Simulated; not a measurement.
# Ba2LaNbO5, r2SCAN: a self-consistent calculation at fixed positions

Program: an electronic-structure code (development build), plane waves with its own PAW datasets. The cell is a crystal's, with a point defect. It was generated, and needn't be a real material.

## Input

Lengths are in Å, energies in eV and positions fractional. Keys for the starting density, mixing and convergence are left out.

```yaml
crystal:
  lattice:
    - [1.710699, 2.95386, 4.843322]
    - [1.748495, -2.920407, 4.809288]
    - [3.454365, -0.049406, -4.824534]
  atoms:
    - { symbol: Ba, position: [0.24567, 0.223766, 0.770521] }
    - { symbol: Ba, position: [0.745105, 0.787315, 0.282497] }
    - { symbol: La, position: [0.982219, 0.027451, 0.02599] }
    - { symbol: Nb, position: [0.53344, 0.472458, 0.52033] }
    - { symbol: O, position: [0.27442, 0.285895, 0.385269] }
    - { symbol: O, position: [0.727855, 0.706459, 0.661868] }
    - { symbol: O, position: [0.239295, 0.735694, 0.269749] }
    - { symbol: O, position: [0.650898, 0.231551, 0.176751] }
    - { symbol: O, position: [0.784531, 0.242395, 0.734599] }
kpoints:
  mp_grid: { grid: [4, 4, 4], shift: [0.5, 0.5, 0.5] }
magnetization:
  spin_polarized: false
scf:
  occupations: { method: gaussian, width: 0.0698 }
  lower_state_search: "off"
hamiltonian:
  pseudopotentials: { kind: paw }
  xc: r2scan
basis:
  ecutwfc: 500
```

## Result

- Free energy: -25611.5493 eV per cell, -2845.7277 eV per atom (its zero depends on the PAW datasets)
- Energy extrapolated to zero smearing: -25611.5490 eV per cell
- Valence electrons: 74
- k-points at the start of the run: 32
- Spin: not polarised

Electrons near each atom are the smooth valence density's integral over a sphere (radii in Å: Ba 1.40, La 1.40, Nb 1.40, O 0.95). The spheres may overlap, only waves up to 11 Å⁻¹ are summed, and the values aren't ionic charges.

| Atom | Electrons |
|---|---|
| Ba 1 | 7.49 |
| Ba 2 | 7.43 |
| La 3 | 8.66 |
| Nb 4 | 12.21 |
| O 5 | 5.77 |
| O 6 | 5.81 |
| O 7 | 5.73 |
| O 8 | 5.84 |
| O 9 | 5.91 |

Long-wave Fourier components of the smooth valence density, as its integral over the cell times exp(-iG·r), in electrons:

| h k l | d, Å | Re | Im |
|---|---|---|---|
| 0 0 1 | 4.879 | -8.80 | -3.64 |
| 0 1 0 | 4.828 | -2.24 | -8.28 |
| 1 1 -1 | 4.825 | -5.69 | 5.32 |
| 1 0 0 | 4.811 | -5.64 | 6.81 |
| 1 1 0 | 4.216 | 9.15 | 2.69 |
| 1 0 -1 | 4.209 | 17.9 | -1.27 |
| 0 1 -1 | 4.139 | 8.01 | 0.13 |
| 0 1 1 | 2.995 | 16.9 | -3.74 |
| 1 1 -2 | 2.966 | 8.23 | 6.89 |
| 2 1 -1 | 2.963 | 13.5 | -4.12 |
| 1 0 1 | 2.962 | 4.11 | 2.38 |
| 1 2 -1 | 2.946 | 3.26 | 1.53 |
| 1 -1 0 | 2.937 | 12.2 | -2.01 |
| 1 1 1 | 2.552 | 10.0 | -2.24 |

This state isn't known to be the ground state.
